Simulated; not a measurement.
# SrO, PBE: a self-consistent calculation at fixed positions

Program: an electronic-structure code (development build), plane waves with its own PAW datasets. The cell matches entry 7101266 of the Crystallography Open Database, at 1.020 times its volume per atom.

## Input

Lengths are in Å, energies in eV and positions fractional. Keys for the starting density, mixing and convergence are left out.

```yaml
crystal:
  lattice:
    - [0.0, 2.583148, 2.583148]
    - [2.583148, 0.0, 2.583148]
    - [2.583148, 2.583148, 0.0]
  atoms:
    - { symbol: Sr, position: [0.5, 0.5, 0.5] }
    - { symbol: O, position: [0.0, 0.0, 0.0] }
kpoints:
  mp_grid: { grid: [6, 6, 6], shift: [0.0, 0.0, 0.0] }
magnetization:
  spin_polarized: false
scf:
  occupations: { method: fermi_dirac }
  lower_state_search: "off"
hamiltonian:
  pseudopotentials: { kind: paw }
  xc: pbe
basis:
  ecutwfc: 420
```

## Result

- Free energy: -4114.6261 eV per cell, -2057.3131 eV per atom (its zero depends on the PAW datasets)
- Energy extrapolated to zero smearing: -4114.6261 eV per cell
- Valence electrons: 16
- k-points at the start of the run: 16
- Spin: not polarised

Electrons near each atom are the smooth valence density's integral over a sphere (radii in Å: Sr 1.40, O 0.95). The spheres may overlap, only waves up to 11 Å⁻¹ are summed, and the values aren't ionic charges.

| Atom | Electrons |
|---|---|
| Sr 1 | 8.14 |
| O 2 | 5.62 |

Long-wave Fourier components of the smooth valence density, as its integral over the cell times exp(-iG·r), in electrons:

| h k l | d, Å | Re | Im |
|---|---|---|---|
| 0 1 0 | 2.983 | -0.06 | 0.00 |
| 1 0 0 | 2.983 | -0.06 | 0.00 |
| 0 0 1 | 2.983 | -0.06 | 0.00 |
| 1 1 1 | 2.983 | -0.06 | 0.00 |
| 0 1 1 | 2.583 | 7.96 | 0.00 |
| 1 0 1 | 2.583 | 7.96 | 0.00 |
| 1 1 0 | 2.583 | 7.96 | 0.00 |
| 1 -1 0 | 1.827 | 4.34 | 0.00 |
| 1 2 1 | 1.827 | 4.34 | 0.00 |
| 2 1 1 | 1.827 | 4.34 | 0.00 |
| 0 1 -1 | 1.827 | 4.34 | 0.00 |
| 1 0 -1 | 1.827 | 4.34 | 0.00 |
| 1 1 2 | 1.827 | 4.34 | 0.00 |
| 0 2 1 | 1.558 | 0.93 | 0.00 |

This state isn't known to be the ground state.
